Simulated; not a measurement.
# CaPd2Si2, PBE: a self-consistent calculation at fixed positions

Program: an electronic-structure code (development build), plane waves with its own PAW datasets. The cell is a known structure type with other elements put in, at an estimated volume. It was generated, and needn't be a real material.

## Input

Lengths are in Å, energies in eV and positions fractional. Keys for the starting density, mixing and convergence are left out.

```yaml
crystal:
  lattice:
    - [0.0, 4.22147001, 0.0]
    - [4.22147001, 0.0, 0.0]
    - [2.110735, 2.110735, -4.89573315]
  atoms:
    - { symbol: Ca, position: [0.0, 0.0, 0.0] }
    - { symbol: Pd, position: [0.75, 0.25, 0.5], spin: 1, spin_axis: [-0.55523, 0.69727, 0.45336] }
    - { symbol: Pd, position: [0.25, 0.75, 0.5], spin: 1, spin_axis: [0.33364, 0.2654, 0.90457] }
    - { symbol: Si, position: [0.362, 0.362, 0.276] }
    - { symbol: Si, position: [0.638, 0.638, 0.724] }
kpoints:
  mp_grid: { grid: [5, 5, 4], shift: [0.0, 0.0, 0.5] }
magnetization:
  noncollinear: true
  spin_orbit: false
scf:
  occupations: { method: gaussian, width: 0.0237 }
hamiltonian:
  pseudopotentials: { kind: paw }
  xc: pbe
basis:
  ecutwfc: 420
```

## Result

- Free energy: -17037.8005 eV per cell, -3407.5601 eV per atom (its zero depends on the PAW datasets)
- Energy extrapolated to zero smearing: -17037.7998 eV per cell
- Valence electrons: 54
- k-points at the start of the run: 30
- Spin: spinor wavefunctions, with every site's spin moment under 0.01 μB

Electrons near each atom are the smooth valence density's integral over a sphere (radii in Å: Ca 1.40, Pd 1.40, Si 1.40). The spheres may overlap, only waves up to 11 Å⁻¹ are summed, and the values aren't ionic charges.

| Atom | Electrons |
|---|---|
| Ca 1 | 8.46 |
| Pd 2 | 17.66 |
| Pd 3 | 17.66 |
| Si 4 | 3.70 |
| Si 5 | 3.70 |

Long-wave Fourier components of the smooth valence density, as its integral over the cell times exp(-iG·r), in electrons:

| h k l | d, Å | Re | Im |
|---|---|---|---|
| 0 0 1 | 4.896 | -23.4 | 0.00 |
| 0 1 0 | 3.877 | 4.34 | 0.00 |
| 0 1 1 | 3.877 | 4.34 | 0.00 |
| 1 0 0 | 3.877 | 4.34 | 0.00 |
| 1 0 1 | 3.877 | 4.34 | 0.00 |
| 1 1 1 | 2.985 | -15.6 | 0.00 |
| 1 -1 0 | 2.985 | -15.6 | 0.00 |
| 0 1 2 | 2.582 | 5.91 | 0.00 |
| 1 0 2 | 2.582 | 5.91 | 0.00 |
| 0 1 -1 | 2.582 | 5.92 | 0.00 |
| 1 0 -1 | 2.582 | 5.92 | 0.00 |
| 1 1 2 | 2.549 | 24.6 | 0.00 |
| 1 1 0 | 2.549 | 24.7 | 0.00 |
| 1 -1 1 | 2.549 | 24.6 | 0.00 |

This state isn't known to be the ground state.
